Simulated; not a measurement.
# Pb4Mg4Ba2, r2SCAN: a self-consistent calculation at fixed positions

Program: an electronic-structure code (development build), plane waves with its own PAW datasets. The cell is a slab in vacuum. It was generated, and needn't be a real material.

## Input

Lengths are in Å, energies in eV and positions fractional. Keys for the starting density, mixing and convergence are left out.

```yaml
crystal:
  lattice:
    - [11.886611, 0.0, 0.0]
    - [-0.023983, 4.874563, 0.0]
    - [0.0, 0.0, 19.90392046]
  atoms:
    - { symbol: Pb, position: [0.851003, 0.112435, 0.56659982] }
    - { symbol: Pb, position: [0.108372, 0.484423, 0.4441614] }
    - { symbol: Mg, position: [0.984333, 0.944845, 0.45522881] }
    - { symbol: Mg, position: [0.989702, 0.51871, 0.54965476] }
    - { symbol: Mg, position: [0.64091, 0.977894, 0.54579165] }
    - { symbol: Mg, position: [0.383563, 0.472894, 0.43875832] }
    - { symbol: Ba, position: [0.266286, 0.972823, 0.57294845] }
    - { symbol: Ba, position: [0.756879, 0.527621, 0.42705155] }
    - { symbol: Pb, position: [0.491198, 0.03304, 0.44007898] }
    - { symbol: Pb, position: [0.520202, 0.507976, 0.56505925] }
kpoints:
  mp_grid: { grid: [2, 4, 1], shift: [0.5, 0.0, 0.0] }
magnetization:
  spin_polarized: false
scf:
  occupations: { method: fermi_dirac, width: 0.0113 }
  lower_state_search: "off"
hamiltonian:
  pseudopotentials: { kind: paw }
  xc: r2scan
efield:
  axis: 3
  dipole_correction: true
basis:
  ecutwfc: 500
```

## Result

- Free energy: -67316.3683 eV per cell, -6731.6368 eV per atom (its zero depends on the PAW datasets)
- Energy extrapolated to zero smearing: -67316.3680 eV per cell
- Valence electrons: 116
- k-points at the start of the run: 4
- Spin: not polarised

Electrons near each atom are the smooth valence density's integral over a sphere (radii in Å: Pb 1.40, Mg 1.40, Ba 1.40). The spheres may overlap, only waves up to 11 Å⁻¹ are summed, and the values aren't ionic charges.

| Atom | Electrons |
|---|---|
| Pb 1 | 12.21 |
| Pb 2 | 12.18 |
| Mg 3 | 8.97 |
| Mg 4 | 9.08 |
| Mg 5 | 9.06 |
| Mg 6 | 8.93 |
| Ba 7 | 7.30 |
| Ba 8 | 7.33 |
| Pb 9 | 12.19 |
| Pb 10 | 12.09 |

Long-wave Fourier components of the smooth valence density, as its integral over the cell times exp(-iG·r), in electrons:

| h k l | d, Å | Re | Im |
|---|---|---|---|
| 0 0 1 | 19.904 | -106 | 0.66 |
| 1 0 0 | 11.886 | -2.88 | 6.00 |
| 1 0 1 | 10.205 | -3.01 | -5.54 |
| 1 0 -1 | 10.205 | 7.20 | -5.47 |
| 0 0 2 | 9.952 | 79.1 | -0.89 |
| 1 0 2 | 7.631 | 9.81 | 4.32 |
| 1 0 -2 | 7.631 | -9.88 | 4.05 |
| 0 0 3 | 6.635 | -43.4 | 0.53 |
| 2 0 0 | 5.943 | 24.8 | 3.09 |
| 1 0 3 | 5.793 | -16.3 | -2.86 |
| 1 0 -3 | 5.793 | 11.2 | -2.10 |
| 2 0 1 | 5.695 | -25.1 | -4.87 |
| 2 0 -1 | 5.695 | -22.1 | 0.19 |
| 2 0 2 | 5.103 | 22.4 | 5.01 |

This state isn't known to be the ground state.
